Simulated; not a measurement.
# Cu3SbS4, a composed functional: a self-consistent calculation at fixed positions

Program: an electronic-structure code (development build), plane waves with its own PAW datasets. The cell is strained, with displaced atoms. It was generated, and needn't be a real material.

## Input

Lengths are in Å, energies in eV and positions fractional. Keys for the starting density, mixing and convergence are left out.

```yaml
crystal:
  lattice:
    - [-0.00849, 5.348528, 0.001918]
    - [5.360296, -0.00849, 0.002116]
    - [2.67379, 2.668104, -5.319479]
  atoms:
    - { symbol: Cu, position: [0.454765, 0.54234, 0.993432] }
    - { symbol: Cu, position: [0.745593, 0.235799, 0.5232] }
    - { symbol: Cu, position: [0.300272, 0.761417, 0.494931] }
    - { symbol: Sb, position: [0.004933, 0.987367, 0.011362] }
    - { symbol: S, position: [0.377935, 0.390839, 0.734924] }
    - { symbol: S, position: [0.570115, 0.142783, 0.273587] }
    - { symbol: S, position: [0.861906, 0.891989, 0.729279] }
    - { symbol: S, position: [0.157763, 0.570667, 0.263527] }
kpoints:
  mp_grid: { grid: [4, 4, 4], shift: [0.5, 0.5, 0.0] }
magnetization:
  spin_polarized: false
scf:
  occupations: { method: fermi_dirac }
  lower_state_search: "off"
hamiltonian:
  pseudopotentials: { kind: paw }
  xc:
    exchange: { pbe: { weight: 1.0, kappa: 0.516, mu: 0.1352 } }
    correlation: { pbe: { weight: 1.0, beta: 0.0555 } }
basis:
  ecutwfc: 420
```

## Result

- Free energy: -29717.2790 eV per cell, -3714.6599 eV per atom (its zero depends on the PAW datasets)
- Energy extrapolated to zero smearing: -29717.2281 eV per cell
- Valence electrons: 96
- k-points at the start of the run: 32
- Spin: not polarised

Electrons near each atom are the smooth valence density's integral over a sphere (radii in Å: Cu 1.40, Sb 1.40, S 1.32). The spheres may overlap, only waves up to 11 Å⁻¹ are summed, and the values aren't ionic charges.

| Atom | Electrons |
|---|---|
| Cu 1 | 19.19 |
| Cu 2 | 18.98 |
| Cu 3 | 19.00 |
| Sb 4 | 13.10 |
| S 5 | 5.55 |
| S 6 | 5.46 |
| S 7 | 5.52 |
| S 8 | 5.75 |

Long-wave Fourier components of the smooth valence density, as its integral over the cell times exp(-iG·r), in electrons:

| h k l | d, Å | Re | Im |
|---|---|---|---|
| 0 0 1 | 5.322 | -7.03 | 1.78 |
| 0 1 0 | 4.789 | -3.13 | 3.84 |
| 0 1 1 | 4.786 | -6.18 | 5.32 |
| 1 0 0 | 4.780 | -12.1 | -5.72 |
| 1 0 1 | 4.778 | -3.43 | -6.06 |
| 1 -1 0 | 3.792 | -6.76 | 13.3 |
| 1 1 1 | 3.780 | -4.66 | 6.90 |
| 1 -1 1 | 3.088 | 49.3 | 10.5 |
| 1 -1 -1 | 3.088 | 51.1 | -6.05 |
| 1 1 0 | 3.083 | 51.3 | 7.63 |
| 1 1 2 | 3.080 | 52.5 | -17.4 |
| 0 1 -1 | 2.959 | -9.44 | 4.78 |
| 1 0 -1 | 2.957 | 3.44 | -4.57 |
| 0 1 2 | 2.957 | -7.10 | 3.21 |

This state isn't known to be the ground state.
